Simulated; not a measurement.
# Th2Si2O8, r2SCAN: a self-consistent calculation at fixed positions

Program: an electronic-structure code (development build), plane waves with its own PAW datasets. The cell is strained, with displaced atoms. It was generated, and needn't be a real material.

## Input

Lengths are in Å, energies in eV and positions fractional. Keys for the starting density, mixing and convergence are left out.

```yaml
crystal:
  lattice:
    - [-3.709273, 3.500019, 3.087367]
    - [3.649053, -3.602813, 3.135424]
    - [3.63012, 3.52366, -3.203402]
  atoms:
    - { symbol: Th, position: [0.787975, 0.076239, 0.719603] }
    - { symbol: Th, position: [0.157914, 0.918864, 0.270272] }
    - { symbol: Si, position: [0.404561, 0.613524, 0.753897] }
    - { symbol: Si, position: [0.624036, 0.377953, 0.272965] }
    - { symbol: O, position: [0.244243, 0.195481, 0.061305] }
    - { symbol: O, position: [0.142256, 0.593252, 0.924239] }
    - { symbol: O, position: [0.633617, 0.166169, 0.398665] }
    - { symbol: O, position: [0.234595, 0.287811, 0.589453] }
    - { symbol: O, position: [0.790064, 0.847133, 0.930341] }
    - { symbol: O, position: [0.780169, 0.748491, 0.462085] }
    - { symbol: O, position: [0.333008, 0.790811, 0.556959] }
    - { symbol: O, position: [0.828008, 0.366463, 0.056286] }
kpoints:
  mp_grid: { grid: [4, 4, 4], shift: [0.5, 0.0, 0.0] }
magnetization:
  spin_polarized: false
scf:
  occupations: { method: fermi_dirac }
  lower_state_search: "off"
hamiltonian:
  pseudopotentials: { kind: paw }
  xc: r2scan
basis:
  ecutwfc: 500
```

## Result

- Free energy: -32328.5755 eV per cell, -2694.0480 eV per atom (its zero depends on the PAW datasets)
- Energy extrapolated to zero smearing: -32328.5755 eV per cell
- Valence electrons: 80
- k-points at the start of the run: 32
- Spin: not polarised

Electrons near each atom are the smooth valence density's integral over a sphere (radii in Å: Th 1.40, Si 1.40, O 0.95). The spheres may overlap, only waves up to 11 Å⁻¹ are summed, and the values aren't ionic charges.

| Atom | Electrons |
|---|---|
| Th 1 | 9.16 |
| Th 2 | 8.78 |
| Si 3 | 5.37 |
| Si 4 | 5.02 |
| O 5 | 5.79 |
| O 6 | 5.64 |
| O 7 | 5.96 |
| O 8 | 5.94 |
| O 9 | 5.92 |
| O 10 | 5.81 |
| O 11 | 5.88 |
| O 12 | 5.72 |

Long-wave Fourier components of the smooth valence density, as its integral over the cell times exp(-iG·r), in electrons:

| h k l | d, Å | Re | Im |
|---|---|---|---|
| 1 -1 0 | 5.110 | -1.07 | 1.48 |
| 0 0 1 | 4.996 | -1.96 | 1.20 |
| 1 0 -1 | 4.774 | 13.0 | 0.14 |
| 0 1 -1 | 4.734 | -3.99 | -1.48 |
| 0 1 0 | 4.683 | 9.07 | -0.95 |
| 1 0 0 | 4.580 | 5.20 | 0.77 |
| 1 -1 -1 | 3.638 | 17.3 | -1.50 |
| 1 -1 1 | 3.510 | -17.2 | 0.39 |
| 1 1 -1 | 3.110 | 4.55 | 1.82 |
| 2 -1 -1 | 2.890 | -4.77 | 0.08 |
| 1 -2 0 | 2.885 | 6.38 | -1.34 |
| 1 0 -2 | 2.884 | 11.5 | -0.10 |
| 1 -2 1 | 2.864 | 6.78 | -0.20 |
| 0 1 -2 | 2.842 | 4.66 | 0.72 |

This state isn't known to be the ground state.
